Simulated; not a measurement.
# Sn4Cu4Sm2, r2SCAN: a self-consistent calculation at fixed positions

Program: an electronic-structure code (development build), plane waves with its own PAW datasets. The cell is a known structure type with other elements put in, at an estimated volume. It was generated, and needn't be a real material.

## Input

Lengths are in Å, energies in eV and positions fractional. Keys for the starting density, mixing and convergence are left out.

```yaml
crystal:
  lattice:
    - [4.485646, 0.0, 0.0]
    - [0.0, 4.485646, 0.0]
    - [0.0, 0.0, 10.559959]
  atoms:
    - { symbol: Sn, position: [0.0, 0.5, 0.8785] }
    - { symbol: Sn, position: [0.5, 0.0, 0.1215] }
    - { symbol: Cu, position: [0.0, 0.5, 0.6303] }
    - { symbol: Cu, position: [0.5, 0.0, 0.3697] }
    - { symbol: Sm, position: [0.0, 0.5, 0.239] }
    - { symbol: Sm, position: [0.5, 0.0, 0.761] }
    - { symbol: Sn, position: [0.0, 0.0, 0.5] }
    - { symbol: Sn, position: [0.5, 0.5, 0.5] }
    - { symbol: Cu, position: [0.0, 0.0, 0.0] }
    - { symbol: Cu, position: [0.5, 0.5, 0.0] }
kpoints:
  mp_grid: { grid: [4, 4, 2], shift: [0.5, 0.5, 0.0] }
magnetization:
  spin_polarized: false
scf:
  occupations: { method: fermi_dirac }
  lower_state_search: standard
hamiltonian:
  pseudopotentials: { kind: paw }
  xc: r2scan
basis:
  ecutwfc: 500
```

## Result

- Free energy: -67189.8171 eV per cell, -6718.9817 eV per atom (its zero depends on the PAW datasets)
- Energy extrapolated to zero smearing: -67189.6304 eV per cell
- Valence electrons: 164
- k-points at the start of the run: 16 (the crystal's symmetry wasn't imposed)
- Spin: not polarised

Electrons near each atom are the smooth valence density's integral over a sphere (radii in Å: Sn 1.40, Cu 1.40, Sm 1.40). The spheres may overlap, only waves up to 11 Å⁻¹ are summed, and the values aren't ionic charges.

| Atom | Electrons |
|---|---|
| Sn 1 | 12.50 |
| Sn 2 | 12.50 |
| Cu 3 | 18.67 |
| Cu 4 | 18.67 |
| Sm 5 | 13.57 |
| Sm 6 | 13.57 |
| Sn 7 | 12.43 |
| Sn 8 | 12.43 |
| Cu 9 | 18.65 |
| Cu 10 | 18.65 |

Long-wave Fourier components of the smooth valence density, as its integral over the cell times exp(-iG·r), in electrons:

| h k l | d, Å | Re | Im |
|---|---|---|---|
| 0 0 1 | 10.560 | 6.48 | 0.00 |
| 0 0 2 | 5.280 | 31.1 | 0.00 |
| 0 1 1 | 4.129 | 0.00 | -16.0 |
| 0 1 -1 | 4.129 | 0.00 | 16.0 |
| 1 0 1 | 4.129 | 0.00 | 16.0 |
| 1 0 -1 | 4.129 | 0.00 | -16.0 |
| 0 0 3 | 3.520 | 20.4 | 0.00 |
| 0 1 2 | 3.418 | 0.00 | 15.3 |
| 0 1 -2 | 3.418 | 0.00 | -15.3 |
| 1 0 2 | 3.418 | 0.00 | -15.3 |
| 1 0 -2 | 3.418 | 0.00 | 15.3 |
| 1 1 0 | 3.172 | -18.1 | 0.00 |
| 1 -1 0 | 3.172 | -18.1 | 0.00 |
| 1 1 1 | 3.038 | 19.7 | 0.00 |

This state isn't known to be the ground state.
